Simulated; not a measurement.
# PtMgSb, a composed functional: a self-consistent calculation at fixed positions

Program: an electronic-structure code (development build), plane waves with its own PAW datasets. The cell is a known structure type with other elements put in, then strained and with its atoms displaced. It was generated, and needn't be a real material.

## Input

Lengths are in Å, energies in eV and positions fractional. Keys for the starting density, mixing and convergence are left out.

```yaml
crystal:
  lattice:
    - [0.016291, 3.268525, 3.269816]
    - [3.276702, 0.007565, 3.278542]
    - [3.273858, 3.274407, 0.01041]
  atoms:
    - { symbol: Pt, position: [0.289017, 0.250865, 0.218278] }
    - { symbol: Mg, position: [0.480295, 0.526829, 0.508123] }
    - { symbol: Sb, position: [0.949924, 0.047102, 0.015743] }
kpoints:
  mp_grid: { grid: [5, 5, 5], shift: [0.5, 0.0, 0.5] }
magnetization:
  spin_polarized: false
scf:
  occupations: { method: fermi_dirac, width: 0.0395 }
  lower_state_search: "off"
hamiltonian:
  pseudopotentials: { kind: paw }
  xc: { exchange: rpbe, correlation: pbe }
basis:
  ecutwfc: 420
```

## Result

- Free energy: -20958.2984 eV per cell, -6986.0995 eV per atom (its zero depends on the PAW datasets)
- Energy extrapolated to zero smearing: -20958.2951 eV per cell
- Valence electrons: 43
- k-points at the start of the run: 63
- Spin: not polarised

Electrons near each atom are the smooth valence density's integral over a sphere (radii in Å: Pt 1.40, Mg 1.40, Sb 1.40). The spheres may overlap, only waves up to 11 Å⁻¹ are summed, and the values aren't ionic charges.

| Atom | Electrons |
|---|---|
| Pt 1 | 17.07 |
| Mg 2 | 8.89 |
| Sb 3 | 13.11 |

Long-wave Fourier components of the smooth valence density, as its integral over the cell times exp(-iG·r), in electrons:

| h k l | d, Å | Re | Im |
|---|---|---|---|
| 1 1 1 | 3.787 | 3.37 | 12.9 |
| 0 1 0 | 3.775 | 2.30 | -14.7 |
| 0 0 1 | 3.771 | 5.25 | -13.4 |
| 1 0 0 | 3.762 | -0.99 | -10.3 |
| 1 1 0 | 3.269 | 5.41 | 2.78 |
| 1 0 1 | 3.268 | 4.82 | 3.11 |
| 0 1 1 | 3.267 | 4.38 | -7.51 |
| 1 2 1 | 2.318 | 20.4 | -4.62 |
| 1 1 2 | 2.315 | 20.8 | -0.97 |
| 2 1 1 | 2.312 | 20.5 | -0.60 |
| 0 1 -1 | 2.311 | 20.7 | -3.69 |
| 1 -1 0 | 2.306 | 19.3 | 3.80 |
| 1 0 -1 | 2.304 | 19.6 | 0.39 |
| 1 2 2 | 1.976 | 0.67 | -6.93 |

This state isn't known to be the ground state.
